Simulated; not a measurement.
# C2V6P2, r2SCAN0: a self-consistent calculation at fixed positions

Program: an electronic-structure code (development build), plane waves with its own PAW datasets. The cell is a known structure type with other elements put in, then strained and with its atoms displaced. It was generated, and needn't be a real material.

## Input

Lengths are in Å, energies in eV and positions fractional. Keys for the starting density, mixing and convergence are left out.

```yaml
crystal:
  lattice:
    - [3.044447, -0.015322, 0.013613]
    - [1.547059, -4.939576, -0.002191]
    - [-0.033505, -0.013663, -7.667778]
  atoms:
    - { symbol: C, position: [0.491453, 0.974829, 0.997072] }
    - { symbol: C, position: [0.49177, 0.988141, 0.502866] }
    - { symbol: V, position: [0.122309, 0.756396, 0.948027] }
    - { symbol: V, position: [0.886242, 0.252628, 0.465333] }
    - { symbol: V, position: [0.878786, 0.2748, 0.054315] }
    - { symbol: V, position: [0.12371, 0.750283, 0.548833] }
    - { symbol: P, position: [0.732934, 0.480321, 0.735837] }
    - { symbol: P, position: [0.230294, 0.527277, 0.264865] }
    - { symbol: V, position: [0.445446, 0.116359, 0.747453] }
    - { symbol: V, position: [0.560852, 0.905961, 0.240806] }
kpoints:
  mp_grid: { grid: [4, 2, 1], shift: [0, 0, 0] }
magnetization:
  spin_polarized: false
scf:
  occupations: { method: fermi_dirac }
hamiltonian:
  pseudopotentials: { kind: paw }
  xc: r2scan0
basis:
  ecutwfc: 500
```

## Result

The hybrid ran on the mesh above. Its free energy and density were then corrected to a 6×4×3 mesh, by adding the change that an r2SCAN run showed between the two meshes.

- Free energy: -19516.6116 eV per cell, -1951.6612 eV per atom (its zero depends on the PAW datasets)
- Valence electrons: 96
- k-points at the start of the run: 6
- Spin: not polarised

Electrons near each atom are the smooth valence density's integral over a sphere (radii in Å: C 1.06, V 1.40, P 1.39). The spheres may overlap, only waves up to 11 Å⁻¹ are summed, and the values aren't ionic charges.

| Atom | Electrons |
|---|---|
| C 1 | 4.31 |
| C 2 | 4.29 |
| V 3 | 12.89 |
| V 4 | 12.82 |
| V 5 | 12.43 |
| V 6 | 12.94 |
| P 7 | 5.13 |
| P 8 | 5.01 |
| V 9 | 12.84 |
| V 10 | 12.83 |

Long-wave Fourier components of the smooth valence density, as the integral over the cell of the density times exp(-iG·r), in electrons:

| h k l | d, Å | Re | Im |
|---|---|---|---|
| 0 0 1 | 7.668 | -0.77 | 1.02 |
| 0 1 0 | 4.932 | 15.5 | -0.16 |
| 0 1 1 | 4.155 | 1.34 | 1.00 |
| 0 1 -1 | 4.141 | -1.49 | 1.15 |
| 0 0 2 | 3.834 | 13.2 | -3.18 |
| 0 1 2 | 3.032 | -7.40 | 0.87 |
| 0 1 -2 | 3.021 | -3.97 | 1.01 |
| 1 1 0 | 2.917 | 1.97 | -0.88 |
| 1 0 0 | 2.901 | 3.98 | -0.37 |
| 1 1 -1 | 2.733 | 7.51 | -2.23 |
| 1 0 -1 | 2.722 | -9.61 | 0.59 |
| 1 1 1 | 2.720 | -9.40 | 0.77 |
| 1 0 1 | 2.704 | 8.09 | 0.13 |
| 0 0 3 | 2.556 | -2.61 | 1.35 |

This state isn't known to be the ground state.
